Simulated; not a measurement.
# Si4Tb2Co2, PBE: a self-consistent calculation at fixed positions

Program: an electronic-structure code (development build), plane waves with its own PAW datasets. The cell is a slab in vacuum. It was generated, and needn't be a real material.

## Input

Lengths are in Å, energies in eV and positions fractional. Keys for the starting density, mixing and convergence are left out.

```yaml
crystal:
  lattice:
    - [4.160812, 0.0, 0.0]
    - [0.007841, -4.107028, 0.0]
    - [0.0, 0.0, 24.07888009]
  atoms:
    - { symbol: Si, position: [0.339231, 0.244752, 0.38705045] }
    - { symbol: Si, position: [0.853813, 0.746757, 0.40537902] }
    - { symbol: Tb, position: [0.352194, 0.754037, 0.49407041] }
    - { symbol: Tb, position: [0.344727, 0.24105, 0.64699355] }
    - { symbol: Si, position: [0.844303, 0.72359, 0.60441898] }
    - { symbol: Si, position: [0.846287, 0.232756, 0.53071388] }
    - { symbol: Co, position: [0.845853, 0.250181, 0.44434901] }
    - { symbol: Co, position: [0.344237, 0.743129, 0.35300645] }
kpoints:
  mp_grid: { grid: [4, 5, 1], shift: [0.5, 0.0, 0.0] }
magnetization:
  spin_polarized: false
scf:
  occupations: { method: fermi_dirac }
  lower_state_search: "off"
hamiltonian:
  pseudopotentials: { kind: paw }
  xc: pbe
efield:
  axis: 3
  dipole_correction: true
basis:
  ecutwfc: 420
```

## Result

- Free energy: -32673.9342 eV per cell, -4084.2418 eV per atom (its zero depends on the PAW datasets)
- Energy extrapolated to zero smearing: -32673.0172 eV per cell
- Valence electrons: 88
- k-points at the start of the run: 10
- Spin: not polarised

Electrons near each atom are the smooth valence density's integral over a sphere (radii in Å: Si 1.40, Tb 1.40, Co 1.39). The spheres may overlap, only waves up to 11 Å⁻¹ are summed, and the values aren't ionic charges.

| Atom | Electrons |
|---|---|
| Si 1 | 3.52 |
| Si 2 | 3.55 |
| Tb 3 | 16.89 |
| Tb 4 | 16.80 |
| Si 5 | 3.13 |
| Si 6 | 3.48 |
| Co 7 | 17.25 |
| Co 8 | 16.78 |

Long-wave Fourier components of the smooth valence density, as the integral over the cell of the density times exp(-iG·r), in electrons:

| h k l | d, Å | Re | Im |
|---|---|---|---|
| 0 0 1 | 24.079 | -69.4 | -6.61 |
| 0 0 2 | 12.039 | 27.9 | 12.6 |
| 0 0 3 | 8.026 | 6.86 | -16.7 |
| 0 0 4 | 6.020 | -13.9 | 17.6 |
| 0 0 5 | 4.816 | -3.52 | -15.8 |
| 1 0 0 | 4.161 | -13.8 | -19.8 |
| 0 1 0 | 4.107 | 0.41 | 0.02 |
| 1 0 1 | 4.100 | 10.0 | 9.95 |
| 1 0 -1 | 4.100 | 6.32 | 12.9 |
| 0 1 1 | 4.049 | 16.5 | 0.40 |
| 0 1 -1 | 4.049 | -17.3 | -1.42 |
| 0 0 6 | 4.013 | 24.1 | 12.5 |
| 1 0 2 | 3.933 | -0.50 | 9.25 |
| 1 0 -2 | 3.933 | 7.65 | 3.17 |

This state isn't known to be the ground state. Spin polarisation was switched off, and a magnetic state may lie much lower.
